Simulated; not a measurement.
# NaO2Rh, PBE: a self-consistent calculation at fixed positions

Program: an electronic-structure code (development build), plane waves with its own PAW datasets. The cell is strained, with displaced atoms. It was generated, and needn't be a real material.

## Input

Lengths are in Å, energies in eV and positions fractional. Keys for the starting density, mixing and convergence are left out.

```yaml
crystal:
  lattice:
    - [3.068001, -0.025232, -0.023553]
    - [-1.555852, 2.772994, 0.000544]
    - [-0.024794, -1.861925, 5.236575]
  atoms:
    - { symbol: Na, position: [0.014992, 0.034488, 0.033008] }
    - { symbol: O, position: [0.259951, 0.461979, 0.694694] }
    - { symbol: O, position: [0.80559, 0.614542, 0.329081] }
    - { symbol: Rh, position: [0.519033, 0.052259, 0.529769] }
kpoints:
  mp_grid: { grid: [7, 7, 4], shift: [0.0, 0.5, 0.5] }
magnetization:
  spin_polarized: false
scf:
  occupations: { method: fermi_dirac }
  lower_state_search: "off"
hamiltonian:
  pseudopotentials: { kind: paw }
  xc: pbe
basis:
  ecutwfc: 420
```

## Result

- Free energy: -9023.2208 eV per cell, -2255.8052 eV per atom (its zero depends on the PAW datasets)
- Energy extrapolated to zero smearing: -9023.2198 eV per cell
- Valence electrons: 38
- k-points at the start of the run: 98
- Spin: not polarised

Electrons near each atom are the smooth valence density's integral over a sphere (radii in Å: Na 1.40, O 0.95, Rh 1.40). The spheres may overlap, only waves up to 11 Å⁻¹ are summed, and the values aren't ionic charges.

| Atom | Electrons |
|---|---|
| Na 1 | 8.42 |
| O 2 | 5.75 |
| O 3 | 5.68 |
| Rh 4 | 16.87 |

Long-wave Fourier components of the smooth valence density, as the integral over the cell of the density times exp(-iG·r), in electrons:

| h k l | d, Å | Re | Im |
|---|---|---|---|
| 0 0 1 | 5.229 | -10.8 | 1.34 |
| 0 1 -1 | 2.722 | -3.79 | 1.39 |
| 1 -1 0 | 2.665 | -0.44 | -1.12 |
| 1 0 0 | 2.618 | -2.01 | 0.33 |
| 0 0 2 | 2.614 | 8.99 | -5.10 |
| 0 1 0 | 2.597 | 8.00 | -2.66 |
| 1 -1 1 | 2.546 | 7.48 | -0.01 |
| 1 0 -1 | 2.535 | 7.73 | 2.32 |
| 0 1 -2 | 2.266 | 20.2 | 0.92 |
| 1 -1 -1 | 2.234 | 17.7 | 5.43 |
| 1 0 1 | 2.186 | 18.1 | -5.56 |
| 0 1 1 | 2.064 | 3.46 | -0.28 |
| 1 0 -2 | 2.048 | 2.35 | -0.27 |
| 1 -1 2 | 2.037 | 1.26 | -0.75 |

This state isn't known to be the ground state.
